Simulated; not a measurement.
# Ba2FeO6W, r2SCAN: a self-consistent calculation at fixed positions

Program: an electronic-structure code (development build), plane waves with its own PAW datasets. The cell is a known structure type with other elements put in, at an estimated volume. It was generated, and needn't be a real material.

## Input

Lengths are in Å, energies in eV and positions fractional. Keys for the starting density, mixing and convergence are left out.

```yaml
crystal:
  lattice:
    - [0.0, 4.073691, 4.073691]
    - [4.073691, 0.0, 4.073691]
    - [4.073691, 4.073691, 0.0]
  atoms:
    - { symbol: Ba, position: [0.25, 0.25, 0.25] }
    - { symbol: Ba, position: [0.75, 0.75, 0.75] }
    - { symbol: Fe, position: [0.0, 0.0, 0.0], spin: 4.0 }
    - { symbol: O, position: [0.738, 0.262, 0.262] }
    - { symbol: O, position: [0.262, 0.738, 0.262] }
    - { symbol: O, position: [0.262, 0.738, 0.738] }
    - { symbol: O, position: [0.738, 0.262, 0.738] }
    - { symbol: O, position: [0.262, 0.262, 0.738] }
    - { symbol: O, position: [0.738, 0.738, 0.262] }
    - { symbol: W, position: [0.5, 0.5, 0.5], spin: 1.0 }
kpoints:
  mp_grid: { grid: [4, 4, 4], shift: [0.0, 0.0, 0.0] }
magnetization:
  spin_polarized: true
  magnetic_field: -12.17
scf:
  occupations: { method: fermi_dirac }
hamiltonian:
  pseudopotentials: { kind: paw }
  xc: r2scan
basis:
  ecutwfc: 500
```

## Result

- Free energy: -30234.6270 eV per cell, -3023.4627 eV per atom (its zero depends on the PAW datasets)
- Energy extrapolated to zero smearing: -30234.5935 eV per cell
- Valence electrons: 86
- k-points at the start of the run: 36 (the crystal's symmetry wasn't imposed)
- Spin: collinear
- Total spin moment of the cell: about -4.0 μB

Electrons near each atom are the smooth valence density's integral over a sphere (radii in Å: Ba 1.40, Fe 1.40, O 0.95, W 1.40). The spheres may overlap, only waves up to 11 Å⁻¹ are summed, and the values aren't ionic charges. The spin moments are the program's own, from other spheres that don't overlap.

| Atom | Electrons | Spin moment, μB |
|---|---|---|
| Ba 1 | 7.39 | 0.01 |
| Ba 2 | 7.39 | 0.01 |
| Fe 3 | 15.32 | -3.60 |
| O 4 | 5.77 | -0.06 |
| O 5 | 5.77 | -0.06 |
| O 6 | 5.77 | -0.06 |
| O 7 | 5.77 | -0.06 |
| O 8 | 5.77 | -0.06 |
| O 9 | 5.77 | -0.06 |
| W 10 | 13.35 | 0.08 |

Long-wave Fourier components of the smooth valence density, as its integral over the cell times exp(-iG·r), in electrons:

| h k l | d, Å | Re | Im |
|---|---|---|---|
| 0 0 1 | 4.704 | 0.88 | 0.00 |
| 0 1 0 | 4.704 | 0.86 | 0.00 |
| 1 0 0 | 4.704 | 0.88 | 0.00 |
| 1 1 1 | 4.704 | 0.88 | 0.00 |
| 0 1 1 | 4.074 | 22.1 | 0.00 |
| 1 0 1 | 4.074 | 22.1 | 0.00 |
| 1 1 0 | 4.074 | 22.1 | 0.00 |
| 1 2 1 | 2.881 | 15.5 | 0.00 |
| 2 1 1 | 2.881 | 15.5 | 0.00 |
| 0 1 -1 | 2.881 | 15.5 | 0.00 |
| 1 0 -1 | 2.881 | 15.5 | 0.00 |
| 1 1 2 | 2.881 | 15.5 | 0.00 |
| 1 -1 0 | 2.881 | 15.5 | 0.00 |
| 0 1 2 | 2.457 | 5.05 | 0.00 |

This state isn't known to be the ground state.
